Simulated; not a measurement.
# Nb2Sb2, PBE: a self-consistent calculation at fixed positions

Program: an electronic-structure code (development build), plane waves with its own PAW datasets. The cell is a known structure type with other elements put in, at an estimated volume. It was generated, and needn't be a real material.

## Input

Lengths are in Å, energies in eV and positions fractional. Keys for the starting density, mixing and convergence are left out.

```yaml
crystal:
  lattice:
    - [0.0, 3.652421, 0.0]
    - [3.652421, 0.0, 0.0]
    - [1.82621, 1.82621, -6.250308]
  atoms:
    - { symbol: Nb, position: [0.0, 0.0, 0.0] }
    - { symbol: Nb, position: [0.75, 0.25, 0.5] }
    - { symbol: Sb, position: [0.5, 0.5, 0.0] }
    - { symbol: Sb, position: [0.25, 0.75, 0.5] }
kpoints:
  mp_grid: { grid: [5, 5, 3], shift: [0.5, 0.5, 0.5] }
magnetization:
  spin_polarized: false
scf:
  occupations: { method: fermi_dirac }
  lower_state_search: "off"
hamiltonian:
  pseudopotentials: { kind: paw }
  xc: pbe
basis:
  ecutwfc: 420
```

## Result

- Free energy: -22071.0162 eV per cell, -5517.7541 eV per atom (its zero depends on the PAW datasets)
- Energy extrapolated to zero smearing: -22070.9825 eV per cell
- Valence electrons: 56
- k-points at the start of the run: 24
- Spin: not polarised

Electrons near each atom are the smooth valence density's integral over a sphere (radii in Å: Nb 1.40, Sb 1.40). The spheres may overlap, only waves up to 11 Å⁻¹ are summed, and the values aren't ionic charges.

| Atom | Electrons |
|---|---|
| Nb 1 | 11.57 |
| Nb 2 | 11.57 |
| Sb 3 | 13.50 |
| Sb 4 | 13.50 |

Long-wave Fourier components of the smooth valence density, as its integral over the cell times exp(-iG·r), in electrons:

| h k l | d, Å | Re | Im |
|---|---|---|---|
| 0 1 1 | 3.506 | -1.99 | -1.99 |
| 1 0 1 | 3.506 | -1.99 | 1.99 |
| 0 1 0 | 3.506 | -1.99 | 1.99 |
| 1 0 0 | 3.506 | -1.99 | -1.99 |
| 0 0 2 | 3.125 | 32.5 | 0.00 |
| 0 1 2 | 2.747 | -2.13 | 2.13 |
| 0 1 -1 | 2.747 | -2.13 | -2.13 |
| 1 0 2 | 2.747 | -2.13 | -2.13 |
| 1 0 -1 | 2.747 | -2.13 | 2.13 |
| 1 1 2 | 2.387 | 24.2 | 0.00 |
| 1 1 0 | 2.387 | 24.2 | 0.00 |
| 1 -1 1 | 2.387 | 24.2 | 0.00 |
| 1 -1 -1 | 2.387 | 24.2 | 0.00 |
| 0 1 3 | 2.063 | -2.18 | -2.18 |

This state isn't known to be the ground state.
